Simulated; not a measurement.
# Au4Sr2, PBE with spin-orbit coupling: a self-consistent calculation at fixed positions

Program: an electronic-structure code (development build), plane waves with its own PAW datasets. The cell is a known structure type with other elements put in, then strained and with its atoms displaced. It was generated, and needn't be a real material.

## Input

Lengths are in Å, energies in eV and positions fractional. Keys for the starting density, mixing and convergence are left out.

```yaml
crystal:
  lattice:
    - [-0.027699, 4.182006, 3.919802]
    - [4.12492, -0.029205, 3.921308]
    - [4.082947, 4.141539, 0.012768]
  atoms:
    - { symbol: Au, position: [0.648769, 0.654114, 0.618865] }
    - { symbol: Au, position: [0.115984, 0.732186, 0.550047] }
    - { symbol: Au, position: [0.620313, 0.597888, 0.158755] }
    - { symbol: Au, position: [0.708952, 0.192772, 0.584634] }
    - { symbol: Sr, position: [0.000499, 0.034904, 0.992396] }
    - { symbol: Sr, position: [0.292099, 0.257314, 0.258207] }
kpoints:
  mp_grid: { grid: [4, 4, 4], shift: [0.5, 0.0, 0.0] }
magnetization:
  noncollinear: true
  spin_orbit: true
scf:
  occupations: { method: fermi_dirac }
hamiltonian:
  pseudopotentials: { kind: paw_fr }
  xc: pbe
basis:
  ecutwfc: 420
```

## Result

- Free energy: -59838.9799 eV per cell, -9973.1633 eV per atom (its zero depends on the PAW datasets)
- Energy extrapolated to zero smearing: -59838.9322 eV per cell
- Valence electrons: 96
- k-points at the start of the run: 32
- Spin: spinor wavefunctions, with every site's spin moment under 0.01 μB

Electrons near each atom are the smooth valence density's integral over a sphere (radii in Å: Au 1.40, Sr 1.40). The spheres may overlap, only waves up to 11 Å⁻¹ are summed, and the values aren't ionic charges.

| Atom | Electrons |
|---|---|
| Au 1 | 17.91 |
| Au 2 | 17.97 |
| Au 3 | 17.98 |
| Au 4 | 18.07 |
| Sr 5 | 8.09 |
| Sr 6 | 8.15 |

Long-wave Fourier components of the smooth valence density, as the integral over the cell of the density times exp(-iG·r), in electrons:

| h k l | d, Å | Re | Im |
|---|---|---|---|
| 0 1 0 | 4.720 | -11.3 | 14.2 |
| 1 0 0 | 4.717 | -7.76 | 21.1 |
| 1 1 1 | 4.678 | -16.0 | -8.80 |
| 0 0 1 | 4.658 | -24.4 | 3.56 |
| 1 0 1 | 4.176 | -10.1 | 0.69 |
| 0 1 1 | 4.117 | -2.05 | -0.24 |
| 1 1 0 | 3.914 | 18.2 | -7.06 |
| 1 -1 0 | 2.957 | 11.6 | -7.76 |
| 1 1 2 | 2.908 | 7.29 | 1.70 |
| 2 1 1 | 2.860 | 1.41 | -7.79 |
| 0 1 -1 | 2.852 | 4.90 | -10.9 |
| 1 2 1 | 2.842 | 11.8 | 5.46 |
| 1 0 -1 | 2.832 | 6.29 | -9.09 |
| 2 0 1 | 2.512 | 17.8 | 11.7 |

This state isn't known to be the ground state.
